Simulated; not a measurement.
# Mg2Sb2SrLi, a composed functional: a self-consistent calculation at fixed positions

Program: an electronic-structure code (development build), plane waves with its own PAW datasets. The cell is a crystal's, with a point defect. It was generated, and needn't be a real material.

## Input

Lengths are in Å, energies in eV and positions fractional. Keys for the starting density, mixing and convergence are left out.

```yaml
crystal:
  lattice:
    - [4.892583, -0.002699, 0.00311]
    - [-2.448629, 4.237988, -0.004051]
    - [0.005182, -0.004801, 8.158608]
  atoms:
    - { symbol: Mg, position: [0.352586, 0.677858, 0.654992] }
    - { symbol: Mg, position: [0.656624, 0.327968, 0.391473] }
    - { symbol: Sb, position: [0.325411, 0.644622, 0.240797] }
    - { symbol: Sb, position: [0.663137, 0.283184, 0.690234] }
    - { symbol: Sr, position: [0.996802, 0.999724, 0.006558] }
    - { symbol: Li, position: [0.075603, 0.170906, 0.397743] }
kpoints:
  mp_grid: { grid: [4, 4, 3], shift: [0.0, 0.0, 0.0] }
magnetization:
  spin_polarized: false
scf:
  occupations: { method: fermi_dirac, width: 0.0266 }
  lower_state_search: "off"
hamiltonian:
  pseudopotentials: { kind: paw }
  xc: { exchange: b88, correlation: pbe }
basis:
  ecutwfc: 420
```

## Result

- Free energy: -20626.8360 eV per cell, -3437.8060 eV per atom (its zero depends on the PAW datasets)
- Energy extrapolated to zero smearing: -20626.8327 eV per cell
- Valence electrons: 63
- k-points at the start of the run: 26
- Spin: not polarised

Electrons near each atom are the smooth valence density's integral over a sphere (radii in Å: Mg 1.40, Sb 1.40, Sr 1.40, Li 1.40). The spheres may overlap, only waves up to 11 Å⁻¹ are summed, and the values aren't ionic charges.

| Atom | Electrons |
|---|---|
| Mg 1 | 8.92 |
| Mg 2 | 9.06 |
| Sb 3 | 13.22 |
| Sb 4 | 13.32 |
| Sr 5 | 7.98 |
| Li 6 | 2.89 |

Long-wave Fourier components of the smooth valence density, as its integral over the cell times exp(-iG·r), in electrons:

| h k l | d, Å | Re | Im |
|---|---|---|---|
| 0 0 1 | 8.159 | -10.3 | -1.12 |
| 1 -1 0 | 4.239 | -12.4 | 3.98 |
| 0 1 0 | 4.237 | -9.25 | -3.99 |
| 1 0 0 | 4.235 | -12.1 | -1.03 |
| 0 0 2 | 4.079 | -13.7 | -6.96 |
| 1 -1 1 | 3.764 | 18.8 | -0.79 |
| 0 1 -1 | 3.762 | 3.41 | 4.03 |
| 1 0 1 | 3.760 | 2.78 | -7.31 |
| 1 -1 -1 | 3.759 | 4.79 | 8.42 |
| 0 1 1 | 3.758 | 16.8 | 10.3 |
| 1 0 -1 | 3.758 | 21.1 | -1.73 |
| 1 -1 2 | 2.942 | 21.3 | -1.16 |
| 0 1 -2 | 2.940 | 3.38 | -6.45 |
| 1 0 2 | 2.939 | 7.04 | 10.2 |

This state isn't known to be the ground state.
